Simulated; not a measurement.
# BaMg2Li2Si2, PBE: a self-consistent calculation at fixed positions

Program: an electronic-structure code (development build), plane waves with its own PAW datasets. The cell is strained, with displaced atoms. It was generated, and needn't be a real material.

## Input

Lengths are in Å, energies in eV and positions fractional. Keys for the starting density, mixing and convergence are left out.

```yaml
crystal:
  lattice:
    - [2.268488, 3.978156, 0.005971]
    - [-2.284354, 3.987316, 0.018675]
    - [-2.303164, 1.359147, 8.570886]
  atoms:
    - { symbol: Ba, position: [0.950264, 0.052934, 0.011779] }
    - { symbol: Mg, position: [0.834465, 0.280504, 0.578526] }
    - { symbol: Mg, position: [0.093916, 0.691782, 0.378162] }
    - { symbol: Li, position: [0.321468, 0.214018, 0.255192] }
    - { symbol: Li, position: [0.649329, 0.856366, 0.69381] }
    - { symbol: Si, position: [0.705082, 0.534119, 0.234904] }
    - { symbol: Si, position: [0.254752, 0.506834, 0.726342] }
kpoints:
  mp_grid: { grid: [5, 5, 2], shift: [0.0, 0.5, 0.0] }
magnetization:
  spin_polarized: false
scf:
  occupations: { method: fermi_dirac }
  lower_state_search: "off"
hamiltonian:
  pseudopotentials: { kind: paw }
  xc: pbe
basis:
  ecutwfc: 420
```

## Result

- Free energy: -11479.3638 eV per cell, -1639.9091 eV per atom (its zero depends on the PAW datasets)
- Energy extrapolated to zero smearing: -11479.3462 eV per cell
- Valence electrons: 44
- k-points at the start of the run: 26
- Spin: not polarised

Electrons near each atom are the smooth valence density's integral over a sphere (radii in Å: Ba 1.40, Mg 1.40, Li 1.40, Si 1.40). The spheres may overlap, only waves up to 11 Å⁻¹ are summed, and the values aren't ionic charges.

| Atom | Electrons |
|---|---|
| Ba 1 | 7.42 |
| Mg 2 | 8.91 |
| Mg 3 | 8.95 |
| Li 4 | 2.88 |
| Li 5 | 2.87 |
| Si 6 | 3.25 |
| Si 7 | 3.13 |

Long-wave Fourier components of the smooth valence density, as its integral over the cell times exp(-iG·r), in electrons:

| h k l | d, Å | Re | Im |
|---|---|---|---|
| 0 0 1 | 8.560 | -7.80 | -2.87 |
| 0 0 2 | 4.280 | 1.88 | -1.95 |
| 1 1 0 | 3.932 | 8.85 | 2.90 |
| 0 1 1 | 3.918 | 13.2 | 1.01 |
| 1 0 0 | 3.899 | 12.6 | 3.73 |
| 1 1 1 | 3.811 | 3.53 | -0.27 |
| 0 1 0 | 3.775 | -1.61 | -1.86 |
| 1 0 -1 | 3.774 | 2.77 | 1.39 |
| 0 1 2 | 3.382 | -7.46 | -6.82 |
| 1 1 -1 | 3.375 | -5.90 | -2.69 |
| 1 0 1 | 3.359 | -9.63 | -4.17 |
| 1 1 2 | 3.157 | -0.99 | -5.28 |
| 1 0 -2 | 3.132 | -2.63 | 1.74 |
| 0 1 -1 | 3.124 | 1.29 | -1.86 |

This state isn't known to be the ground state.
